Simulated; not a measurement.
# BRu, r2SCAN: a self-consistent calculation at fixed positions

Program: an electronic-structure code (development build), plane waves with its own PAW datasets. The cell is a known structure type with other elements put in, at an estimated volume. It was generated, and needn't be a real material.

## Input

Lengths are in Å, energies in eV and positions fractional. Keys for the starting density, mixing and convergence are left out.

```yaml
crystal:
  lattice:
    - [2.583611, 0.0, 0.0]
    - [0.0, 2.583611, 0.0]
    - [0.0, 0.0, 2.583611]
  atoms:
    - { symbol: B, position: [0.0, 0.0, 0.0] }
    - { symbol: Ru, position: [0.5, 0.5, 0.5] }
kpoints:
  mp_grid: { grid: [7, 7, 7], shift: [0.0, 0.0, 0.0] }
magnetization:
  spin_polarized: false
scf:
  occupations: { method: gaussian, width: 0.1285 }
  lower_state_search: "off"
hamiltonian:
  pseudopotentials: { kind: paw }
  xc: r2scan
basis:
  ecutwfc: 500
```

## Result

- Free energy: -6046.8415 eV per cell, -3023.4207 eV per atom (its zero depends on the PAW datasets)
- Energy extrapolated to zero smearing: -6046.8338 eV per cell
- Valence electrons: 19
- k-points at the start of the run: 20
- Spin: not polarised

Electrons near each atom are the smooth valence density's integral over a sphere (radii in Å: B 1.15, Ru 1.40). The spheres may overlap, only waves up to 11 Å⁻¹ are summed, and the values aren't ionic charges.

| Atom | Electrons |
|---|---|
| B 1 | 3.25 |
| Ru 2 | 16.20 |

Long-wave Fourier components of the smooth valence density, as the integral over the cell of the density times exp(-iG·r), in electrons:

| h k l | d, Å | Re | Im |
|---|---|---|---|
| 0 0 1 | 2.584 | -7.29 | 0.00 |
| 0 1 0 | 2.584 | -7.29 | 0.00 |
| 1 0 0 | 2.584 | -7.29 | 0.00 |
| 0 1 1 | 1.827 | 5.16 | 0.00 |
| 0 1 -1 | 1.827 | 5.16 | 0.00 |
| 1 0 1 | 1.827 | 5.16 | 0.00 |
| 1 0 -1 | 1.827 | 5.16 | 0.00 |
| 1 1 0 | 1.827 | 5.16 | 0.00 |
| 1 -1 0 | 1.827 | 5.16 | 0.00 |
| 1 1 1 | 1.492 | -3.03 | 0.00 |
| 1 1 -1 | 1.492 | -3.03 | 0.00 |
| 1 -1 1 | 1.492 | -3.03 | 0.00 |
| 1 -1 -1 | 1.492 | -3.03 | 0.00 |
| 0 0 2 | 1.292 | 1.82 | 0.00 |

This state isn't known to be the ground state.
